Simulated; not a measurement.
# CaF12PdNiPt, PBE: a self-consistent calculation at fixed positions

Program: an electronic-structure code (development build), plane waves with its own PAW datasets. The cell is a stack of two films. It was generated, and needn't be a real material.

## Input

Lengths are in Å, energies in eV and positions fractional. Keys for the starting density, mixing and convergence are left out.

```yaml
crystal:
  lattice:
    - [5.442693, -0.016251, -0.024146]
    - [2.28028, -4.405459, 0.01295]
    - [-0.039369, -0.046192, 8.867785]
  atoms:
    - { symbol: Ca, position: [0.13395, 0.32636, 0.040272] }
    - { symbol: F, position: [0.259992, 0.636779, 0.418594] }
    - { symbol: F, position: [0.309482, 0.034256, 0.232681] }
    - { symbol: F, position: [0.381715, 0.509123, 0.108794] }
    - { symbol: F, position: [0.794957, 0.63741, 0.152195] }
    - { symbol: F, position: [0.686321, 0.236541, 0.336265] }
    - { symbol: F, position: [0.624981, 0.713715, 0.463234] }
    - { symbol: Pd, position: [0.487473, 0.651057, 0.281756] }
    - { symbol: Ni, position: [0.452645, 0.72547, 0.800188] }
    - { symbol: F, position: [0.792676, 0.414562, 0.670161] }
    - { symbol: F, position: [0.613031, 0.452976, 0.968536] }
    - { symbol: F, position: [0.6955, 0.921304, 0.862574] }
    - { symbol: F, position: [0.131128, 0.005411, 0.915729] }
    - { symbol: F, position: [0.309061, 0.985087, 0.637796] }
    - { symbol: F, position: [0.267878, 0.497658, 0.737013] }
    - { symbol: Pt, position: [0.123223, 0.387235, 0.578081] }
kpoints:
  mp_grid: { grid: [4, 4, 2], shift: [0.5, 0.0, 0.0] }
magnetization:
  spin_polarized: false
scf:
  occupations: { method: fermi_dirac }
  lower_state_search: "off"
hamiltonian:
  pseudopotentials: { kind: paw }
  xc: pbe
basis:
  ecutwfc: 420
```

## Result

- Free energy: -36839.0421 eV per cell, -2302.4401 eV per atom (its zero depends on the PAW datasets)
- Energy extrapolated to zero smearing: -36838.9037 eV per cell
- Valence electrons: 148
- k-points at the start of the run: 16
- Spin: not polarised

Electrons near each atom are the smooth valence density's integral over a sphere (radii in Å: Ca 1.40, F 0.96, Pd 1.40, Ni 1.38, Pt 1.40). The spheres may overlap, only waves up to 11 Å⁻¹ are summed, and the values aren't ionic charges.

| Atom | Electrons |
|---|---|
| Ca 1 | 9.01 |
| F 2 | 6.79 |
| F 3 | 6.86 |
| F 4 | 6.78 |
| F 5 | 6.71 |
| F 6 | 6.68 |
| F 7 | 6.70 |
| Pd 8 | 18.96 |
| Ni 9 | 18.00 |
| F 10 | 6.68 |
| F 11 | 6.64 |
| F 12 | 6.58 |
| F 13 | 6.73 |
| F 14 | 6.80 |
| F 15 | 6.81 |
| Pt 16 | 17.30 |

Long-wave Fourier components of the smooth valence density, as its integral over the cell times exp(-iG·r), in electrons:

| h k l | d, Å | Re | Im |
|---|---|---|---|
| 0 0 1 | 8.867 | -1.25 | 5.94 |
| 1 0 0 | 4.826 | -30.9 | -21.7 |
| 0 0 2 | 4.434 | -15.2 | 1.72 |
| 1 1 0 | 4.425 | 3.62 | -36.7 |
| 0 1 0 | 4.399 | -32.7 | 17.8 |
| 1 0 -1 | 4.261 | -12.0 | -3.85 |
| 1 0 1 | 4.216 | 3.83 | 13.6 |
| 1 1 -1 | 3.961 | 4.14 | 6.82 |
| 1 1 1 | 3.958 | 11.1 | -8.45 |
| 0 1 1 | 3.957 | 7.84 | 5.99 |
| 0 1 -1 | 3.924 | 5.97 | -3.39 |
| 1 0 -2 | 3.286 | 38.2 | 22.1 |
| 1 0 2 | 3.244 | 13.9 | -21.0 |
| 0 1 2 | 3.139 | -24.2 | -3.07 |

This state isn't known to be the ground state.
